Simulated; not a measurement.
# Ni2TiGa, a composed functional: a self-consistent calculation at fixed positions

Program: an electronic-structure code (development build), plane waves with its own PAW datasets. The cell is strained, with displaced atoms. It was generated, and needn't be a real material.

## Input

Lengths are in Å, energies in eV and positions fractional. Keys for the starting density, mixing and convergence are left out.

```yaml
crystal:
  lattice:
    - [-0.096705, 2.922784, 3.132836]
    - [2.886254, -0.040327, 3.076457]
    - [2.875335, 2.855486, -0.029407]
  atoms:
    - { symbol: Ni, position: [0.252427, 0.23692, 0.272851] }
    - { symbol: Ni, position: [0.756716, 0.756526, 0.756145] }
    - { symbol: Ti, position: [0.481075, 0.541663, 0.491364] }
    - { symbol: Ga, position: [0.024669, 0.974662, 0.002902] }
kpoints:
  mp_grid: { grid: [5, 5, 5], shift: [0.5, 0.5, 0.0] }
magnetization:
  spin_polarized: false
scf:
  occupations: { method: fermi_dirac }
  lower_state_search: "off"
hamiltonian:
  pseudopotentials: { kind: paw }
  xc: { exchange: { pbe: 0.31, b88: 0.69 }, correlation: lyp }
basis:
  ecutwfc: 420
```

## Result

- Free energy: -17987.2246 eV per cell, -4496.8062 eV per atom (its zero depends on the PAW datasets)
- Energy extrapolated to zero smearing: -17987.1686 eV per cell
- Valence electrons: 61
- k-points at the start of the run: 63
- Spin: not polarised

Electrons near each atom are the smooth valence density's integral over a sphere (radii in Å: Ni 1.38, Ti 1.40, Ga 1.40). The spheres may overlap, only waves up to 11 Å⁻¹ are summed, and the values aren't ionic charges.

| Atom | Electrons |
|---|---|
| Ni 1 | 17.85 |
| Ni 2 | 17.82 |
| Ti 3 | 11.08 |
| Ga 4 | 12.39 |

Long-wave Fourier components of the smooth valence density, as the integral over the cell of the density times exp(-iG·r), in electrons:

| h k l | d, Å | Re | Im |
|---|---|---|---|
| 1 0 0 | 3.529 | 2.01 | -2.53 |
| 0 1 0 | 3.444 | 3.65 | 3.71 |
| 0 0 1 | 3.419 | 0.20 | -0.48 |
| 1 1 1 | 3.377 | 1.10 | 0.63 |
| 1 1 0 | 3.118 | -11.0 | -0.82 |
| 0 1 1 | 2.927 | -11.0 | 1.69 |
| 1 0 1 | 2.908 | -10.9 | 2.93 |
| 1 0 -1 | 2.165 | 34.8 | 0.73 |
| 2 1 1 | 2.135 | 34.3 | -3.89 |
| 0 1 -1 | 2.118 | 33.7 | 2.11 |
| 1 2 1 | 2.105 | 33.6 | -2.42 |
| 1 -1 0 | 2.102 | 33.3 | -1.41 |
| 1 1 2 | 2.026 | 32.6 | -4.40 |
| 2 1 0 | 1.883 | 0.31 | -0.81 |

This state isn't known to be the ground state. Spin polarisation was switched off, and a magnetic state may lie much lower.
